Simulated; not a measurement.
# Re2Cu2O8, PBE +U: a self-consistent calculation at fixed positions

Program: an electronic-structure code (development build), plane waves with its own PAW datasets. The cell is a known structure type with other elements put in, then strained and with its atoms displaced. It was generated, and needn't be a real material.

## Input

Lengths are in Å, energies in eV and positions fractional. Keys for the starting density, mixing and convergence are left out.

```yaml
crystal:
  lattice:
    - [4.777203, -0.00925, -0.011077]
    - [-0.010847, 5.713981, -0.016354]
    - [-0.25524, -0.014264, 5.210615]
  atoms:
    - { symbol: Re, position: [0.986164, 0.156909, 0.308487] }
    - { symbol: Re, position: [0.02333, 0.8314, 0.751834] }
    - { symbol: Cu, position: [0.474416, 0.707606, 0.262153] }
    - { symbol: Cu, position: [0.480092, 0.299245, 0.746364] }
    - { symbol: O, position: [0.217029, 0.137003, 0.940684] }
    - { symbol: O, position: [0.736178, 0.092352, 0.540283] }
    - { symbol: O, position: [0.792179, 0.912693, 0.095427] }
    - { symbol: O, position: [0.222113, 0.88708, 0.451291] }
    - { symbol: O, position: [0.256036, 0.371881, 0.394298] }
    - { symbol: O, position: [0.760676, 0.391627, 0.095379] }
    - { symbol: O, position: [0.70089, 0.651868, 0.631203] }
    - { symbol: O, position: [0.239322, 0.630827, 0.897306] }
kpoints:
  mp_grid: { grid: [4, 3, 4], shift: [0.0, 0.5, 0.0] }
magnetization:
  spin_polarized: true
scf:
  occupations: { method: fermi_dirac }
hamiltonian:
  pseudopotentials: { kind: paw }
  xc: pbe
  hubbard:
    projectors: all-electron-ortho-atomic
    sites: [{ species: Cu, l: d, u_eff: 6.26 }]
basis:
  ecutwfc: 420
```

## Result

- Free energy: -39516.0480 eV per cell, -3293.0040 eV per atom (its zero depends on the PAW datasets)
- Energy extrapolated to zero smearing: -39516.0244 eV per cell
- Valence electrons: 116
- k-points at the start of the run: 26
- Spin: collinear, with every site's spin moment under 0.01 μB

Electrons near each atom are the smooth valence density's integral over a sphere (radii in Å: Re 1.40, Cu 1.40, O 0.95). The spheres may overlap, only waves up to 11 Å⁻¹ are summed, and the values aren't ionic charges.

| Atom | Electrons |
|---|---|
| Re 1 | 14.46 |
| Re 2 | 14.38 |
| Cu 3 | 18.56 |
| Cu 4 | 18.66 |
| O 5 | 5.59 |
| O 6 | 5.77 |
| O 7 | 5.64 |
| O 8 | 5.77 |
| O 9 | 5.66 |
| O 10 | 5.48 |
| O 11 | 5.55 |
| O 12 | 5.73 |

Long-wave Fourier components of the smooth valence density, as its integral over the cell times exp(-iG·r), in electrons:

| h k l | d, Å | Re | Im |
|---|---|---|---|
| 0 1 0 | 5.714 | 4.77 | 0.93 |
| 0 0 1 | 5.210 | -5.65 | 0.25 |
| 1 0 0 | 4.771 | -9.24 | -5.60 |
| 0 1 -1 | 3.861 | -13.3 | 2.74 |
| 0 1 1 | 3.839 | 5.93 | -1.36 |
| 1 -1 0 | 3.670 | 19.7 | 2.67 |
| 1 1 0 | 3.655 | 22.5 | 2.36 |
| 1 0 -1 | 3.612 | -1.09 | 1.33 |
| 1 0 1 | 3.432 | 4.12 | -1.12 |
| 1 1 -1 | 3.054 | 35.2 | 5.24 |
| 1 -1 -1 | 3.052 | -43.1 | -8.78 |
| 1 -1 1 | 2.951 | 39.8 | -0.28 |
| 1 1 1 | 2.933 | -38.9 | -2.03 |
| 0 2 0 | 2.857 | -28.2 | 0.62 |

This state isn't known to be the ground state.
